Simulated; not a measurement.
# Nb2H4, r2SCAN: a self-consistent calculation at fixed positions

Program: an electronic-structure code (development build), plane waves with its own PAW datasets. The cell is strained, with displaced atoms. It was generated, and needn't be a real material.

## Input

Lengths are in Å, energies in eV and positions fractional. Keys for the starting density, mixing and convergence are left out.

```yaml
crystal:
  lattice:
    - [-2.225136, -0.069922, 2.205232]
    - [2.251718, -0.005279, 2.231814]
    - [0.064643, 4.485937, -0.075201]
  atoms:
    - { symbol: Nb, position: [0.982331, 0.02875, 0.994673] }
    - { symbol: Nb, position: [0.519328, 0.462776, 0.502404] }
    - { symbol: H, position: [0.020693, 0.513841, 0.259698] }
    - { symbol: H, position: [0.403428, 0.011589, 0.773153] }
    - { symbol: H, position: [0.000807, 0.480097, 0.772346] }
    - { symbol: H, position: [0.537696, 0.006983, 0.238906] }
kpoints:
  mp_grid: { grid: [6, 6, 4], shift: [0.5, 0.5, 0.5] }
magnetization:
  spin_polarized: false
scf:
  occupations: { method: fermi_dirac }
  lower_state_search: "off"
hamiltonian:
  pseudopotentials: { kind: paw }
  xc: r2scan
basis:
  ecutwfc: 500
```

## Result

- Free energy: -9191.8671 eV per cell, -1531.9779 eV per atom (its zero depends on the PAW datasets)
- Energy extrapolated to zero smearing: -9191.8313 eV per cell
- Valence electrons: 30
- k-points at the start of the run: 72
- Spin: not polarised

Electrons near each atom are the smooth valence density's integral over a sphere (radii in Å: Nb 1.40, H 0.66). The spheres may overlap, only waves up to 11 Å⁻¹ are summed, and the values aren't ionic charges.

| Atom | Electrons |
|---|---|
| Nb 1 | 11.80 |
| Nb 2 | 11.59 |
| H 3 | 0.79 |
| H 4 | 0.82 |
| H 5 | 0.81 |
| H 6 | 0.80 |

Long-wave Fourier components of the smooth valence density, as its integral over the cell times exp(-iG·r), in electrons:

| h k l | d, Å | Re | Im |
|---|---|---|---|
| 0 0 1 | 4.483 | 0.25 | 0.46 |
| 0 1 0 | 3.170 | 0.12 | -3.16 |
| 1 0 0 | 3.130 | 0.18 | 1.35 |
| 1 0 -1 | 2.622 | 10.9 | -0.33 |
| 0 1 -1 | 2.593 | 10.9 | 0.15 |
| 0 1 1 | 2.584 | 11.3 | 0.39 |
| 1 0 1 | 2.515 | 11.0 | 0.11 |
| 0 0 2 | 2.241 | 7.00 | 0.47 |
| 1 -1 0 | 2.238 | 6.63 | -0.41 |
| 1 1 0 | 2.217 | 6.95 | 0.12 |
| 1 -1 -1 | 2.026 | -0.39 | 2.10 |
| 1 1 -1 | 2.015 | -0.66 | -0.96 |
| 1 -1 1 | 1.979 | 0.30 | 2.52 |
| 1 1 1 | 1.961 | 0.43 | -0.49 |

This state isn't known to be the ground state.
